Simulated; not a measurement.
# Zr4C2S2, revPBE: a self-consistent calculation at fixed positions

Program: an electronic-structure code (development build), plane waves with its own PAW datasets. The cell is strained, with displaced atoms. It was generated, and needn't be a real material.

## Input

Lengths are in Å, energies in eV and positions fractional. Keys for the starting density, mixing and convergence are left out.

```yaml
crystal:
  lattice:
    - [1.619045, 2.816816, -0.029289]
    - [-1.638952, 2.828309, 0.036706]
    - [-0.235336, 0.01527, 11.725579]
  atoms:
    - { symbol: Zr, position: [0.345819, 0.33486, 0.089969] }
    - { symbol: Zr, position: [0.678943, 0.682348, 0.605846] }
    - { symbol: Zr, position: [0.30565, 0.277378, 0.418961] }
    - { symbol: Zr, position: [0.644472, 0.689561, 0.889352] }
    - { symbol: C, position: [0.949032, 0.023994, 0.997411] }
    - { symbol: C, position: [0.955447, 0.039155, 0.502047] }
    - { symbol: S, position: [0.650558, 0.700917, 0.243233] }
    - { symbol: S, position: [0.336127, 0.307685, 0.745137] }
kpoints:
  mp_grid: { grid: [6, 6, 2], shift: [0.0, 0.5, 0.5] }
magnetization:
  spin_polarized: false
scf:
  occupations: { method: fermi_dirac }
  lower_state_search: "off"
hamiltonian:
  pseudopotentials: { kind: paw }
  xc: revpbe
basis:
  ecutwfc: 420
```

## Result

- Free energy: -19074.2744 eV per cell, -2384.2843 eV per atom (its zero depends on the PAW datasets)
- Energy extrapolated to zero smearing: -19074.2456 eV per cell
- Valence electrons: 68
- k-points at the start of the run: 36
- Spin: not polarised

Electrons near each atom are the smooth valence density's integral over a sphere (radii in Å: Zr 1.40, C 1.06, S 1.32). The spheres may overlap, only waves up to 11 Å⁻¹ are summed, and the values aren't ionic charges.

| Atom | Electrons |
|---|---|
| Zr 1 | 10.65 |
| Zr 2 | 10.76 |
| Zr 3 | 10.82 |
| Zr 4 | 10.60 |
| C 5 | 4.13 |
| C 6 | 4.30 |
| S 7 | 5.59 |
| S 8 | 5.89 |

Long-wave Fourier components of the smooth valence density, as the integral over the cell of the density times exp(-iG·r), in electrons:

| h k l | d, Å | Re | Im |
|---|---|---|---|
| 0 0 1 | 11.718 | -0.48 | 2.78 |
| 0 0 2 | 5.859 | 10.8 | -1.11 |
| 0 0 3 | 3.906 | -2.09 | -1.26 |
| 0 0 4 | 2.930 | -6.86 | 0.90 |
| 0 1 0 | 2.829 | -5.13 | -0.93 |
| 1 1 0 | 2.822 | -11.9 | -0.83 |
| 1 0 0 | 2.812 | -9.02 | 0.86 |
| 0 1 1 | 2.773 | -8.31 | 0.28 |
| 1 0 -1 | 2.755 | 5.03 | 1.17 |
| 1 1 1 | 2.745 | 8.58 | 1.22 |
| 1 1 -1 | 2.743 | -3.09 | 2.03 |
| 0 1 -1 | 2.728 | 5.68 | 1.85 |
| 1 0 1 | 2.714 | -8.41 | -0.49 |
| 0 1 2 | 2.584 | 3.27 | -1.50 |

This state isn't known to be the ground state.
